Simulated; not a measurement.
# CoBi2O4Br, PBE with spin-orbit coupling: a self-consistent calculation at fixed positions

Program: an electronic-structure code (development build), plane waves with its own PAW datasets. The cell is a known structure type with other elements put in, then strained and with its atoms displaced. It was generated, and needn't be a real material.

## Input

Lengths are in Å, energies in eV and positions fractional. Keys for the starting density, mixing and convergence are left out.

```yaml
crystal:
  lattice:
    - [3.847996, 0.052653, 0.104097]
    - [0.052653, 3.69789, 0.05975]
    - [0.247179, 0.141876, 8.868011]
  atoms:
    - { symbol: Co, position: [0.000371, 0.045732, 0.002342] }
    - { symbol: Bi, position: [0.512238, 0.484646, 0.729974] }
    - { symbol: Bi, position: [0.485822, 0.503074, 0.291069] }
    - { symbol: O, position: [0.498044, 0.97225, 0.852834] }
    - { symbol: O, position: [0.002181, 0.496514, 0.86562] }
    - { symbol: O, position: [0.498422, 0.99042, 0.146776] }
    - { symbol: O, position: [0.003295, 0.496587, 0.143624] }
    - { symbol: Br, position: [0.995228, 0.007777, 0.510823] }
kpoints:
  mp_grid: { grid: [5, 5, 2], shift: [0.5, 0.0, 0.5] }
magnetization:
  noncollinear: true
  spin_orbit: true
scf:
  occupations: { method: gaussian, width: 0.0114 }
hamiltonian:
  pseudopotentials: { kind: paw_fr }
  xc: pbe
basis:
  ecutwfc: 420
```

## Result

- Free energy: -35051.4185 eV per cell, -4381.4273 eV per atom (its zero depends on the PAW datasets)
- Energy extrapolated to zero smearing: -35051.4181 eV per cell
- Valence electrons: 78
- k-points at the start of the run: 25
- Spin: spinor wavefunctions, with every site's spin moment under 0.01 μB

Electrons near each atom are the smooth valence density's integral over a sphere (radii in Å: Co 1.39, Bi 1.40, O 0.95, Br 1.40). The spheres may overlap, only waves up to 11 Å⁻¹ are summed, and the values aren't ionic charges.

| Atom | Electrons |
|---|---|
| Co 1 | 16.16 |
| Bi 2 | 12.88 |
| Bi 3 | 12.76 |
| O 4 | 5.62 |
| O 5 | 5.58 |
| O 6 | 5.55 |
| O 7 | 5.52 |
| Br 8 | 6.12 |

Long-wave Fourier components of the smooth valence density, as its integral over the cell times exp(-iG·r), in electrons:

| h k l | d, Å | Re | Im |
|---|---|---|---|
| 0 0 1 | 8.855 | 19.3 | 0.33 |
| 0 0 2 | 4.427 | -5.23 | 1.62 |
| 1 0 0 | 3.843 | -1.56 | -0.31 |
| 0 1 0 | 3.696 | -1.95 | -3.85 |
| 1 0 1 | 3.597 | 12.1 | -0.58 |
| 1 0 -1 | 3.457 | 15.0 | 0.20 |
| 0 1 1 | 3.449 | 12.7 | -2.94 |
| 0 1 -1 | 3.373 | 11.7 | -2.93 |
| 1 0 2 | 2.983 | 30.8 | -2.39 |
| 0 0 3 | 2.952 | 2.14 | -1.02 |
| 0 1 2 | 2.881 | 26.4 | -5.88 |
| 1 0 -2 | 2.827 | 28.4 | 2.49 |
| 0 1 -2 | 2.795 | 27.2 | -0.60 |
| 1 1 0 | 2.700 | 11.1 | -3.91 |

A later search on this cell and these settings reached a state 102 meV per atom lower, so the state above isn't the ground state.
